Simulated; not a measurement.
# Ti4Ni2O10, PBE +U: a self-consistent calculation at fixed positions

Program: an electronic-structure code (development build), plane waves with its own PAW datasets. The cell is a known structure type with other elements put in, at an estimated volume. It was generated, and needn't be a real material.

## Input

Lengths are in Å, energies in eV and positions fractional. Keys for the starting density, mixing and convergence are left out.

```yaml
crystal:
  lattice:
    - [0.0, 5.06029329, 0.0]
    - [5.05812924, -2.53014664, 0.0]
    - [2.6184038, 0.0, -6.60996715]
  atoms:
    - { symbol: Ti, position: [0.631, 0.2594, 0.7804], spin: 1.0 }
    - { symbol: Ti, position: [0.3716, 0.7406, 0.7196], spin: -1.0 }
    - { symbol: Ti, position: [0.369, 0.7406, 0.2196], spin: 1.0 }
    - { symbol: Ti, position: [0.6284, 0.2594, 0.2804], spin: -1.0 }
    - { symbol: Ni, position: [0.0, 0.0, 0.0], spin: 2.0 }
    - { symbol: Ni, position: [0.0, 0.0, 0.5], spin: -2.0 }
    - { symbol: O, position: [0.029, 0.38, 0.344] }
    - { symbol: O, position: [0.649, 0.62, 0.156] }
    - { symbol: O, position: [0.971, 0.62, 0.656] }
    - { symbol: O, position: [0.351, 0.38, 0.844] }
    - { symbol: O, position: [0.261, 0.836, 0.944] }
    - { symbol: O, position: [0.425, 0.164, 0.556] }
    - { symbol: O, position: [0.739, 0.164, 0.056] }
    - { symbol: O, position: [0.575, 0.836, 0.444] }
    - { symbol: O, position: [0.805, 0.0, 0.75] }
    - { symbol: O, position: [0.195, 0.0, 0.25] }
kpoints:
  mp_grid: { grid: [4, 4, 3], shift: [0.0, 0.5, 0.0] }
magnetization:
  spin_polarized: true
scf:
  occupations: { method: gaussian, width: 0.2487 }
hamiltonian:
  pseudopotentials: { kind: paw }
  xc: pbe
  hubbard:
    projectors: all-electron-ortho-atomic
    sites:
      - { species: Ni, l: d, u_eff: 1.1 }
      - { species: Ti, l: d, u_eff: 6.64 }
basis:
  ecutwfc: 420
```

## Result

- Free energy: -27343.8543 eV per cell, -1708.9909 eV per atom (its zero depends on the PAW datasets)
- Energy extrapolated to zero smearing: -27343.8543 eV per cell
- Valence electrons: 144
- k-points at the start of the run: 24
- Spin: collinear
- Total spin moment of the cell: about 0.0 μB

Electrons near each atom are the smooth valence density's integral over a sphere (radii in Å: Ti 1.40, Ni 1.38, O 0.95). The spheres may overlap, only waves up to 11 Å⁻¹ are summed, and the values aren't ionic charges. The spin moments are the program's own, from other spheres that don't overlap.

| Atom | Electrons | Spin moment, μB |
|---|---|---|
| Ti 1 | 11.58 | -0.04 |
| Ti 2 | 11.58 | 0.04 |
| Ti 3 | 11.58 | -0.04 |
| Ti 4 | 11.58 | 0.04 |
| Ni 5 | 17.94 | 1.52 |
| Ni 6 | 17.94 | -1.52 |
| O 7 | 5.79 | -0.04 |
| O 8 | 5.79 | 0.04 |
| O 9 | 5.79 | -0.04 |
| O 10 | 5.79 | 0.04 |
| O 11 | 5.79 | 0.04 |
| O 12 | 5.79 | -0.04 |
| O 13 | 5.79 | 0.04 |
| O 14 | 5.79 | -0.04 |
| O 15 | 5.72 | 0.00 |
| O 16 | 5.72 | 0.00 |

Long-wave Fourier components of the smooth valence density, as its integral over the cell times exp(-iG·r), in electrons:

| h k l | d, Å | Re | Im |
|---|---|---|---|
| 0 1 0 | 4.703 | 35.4 | 0.00 |
| 1 0 0 | 4.456 | 3.95 | 0.00 |
| 1 -1 0 | 4.456 | 3.95 | 0.00 |
| 1 0 1 | 4.036 | -0.52 | 0.00 |
| 1 -1 -1 | 4.036 | 0.52 | 0.00 |
| 1 0 -1 | 3.428 | -1.63 | 0.00 |
| 1 -1 1 | 3.428 | 1.63 | 0.00 |
| 0 1 2 | 3.345 | 45.8 | 0.00 |
| 0 0 2 | 3.305 | -2.25 | 0.00 |
| 1 -1 -2 | 2.909 | 36.9 | 0.00 |
| 1 0 2 | 2.909 | 36.9 | 0.00 |
| 1 1 1 | 2.794 | -1.83 | 0.00 |
| 1 -2 -1 | 2.794 | 1.83 | 0.00 |
| 1 1 0 | 2.665 | 39.4 | 0.00 |

This state isn't known to be the ground state.
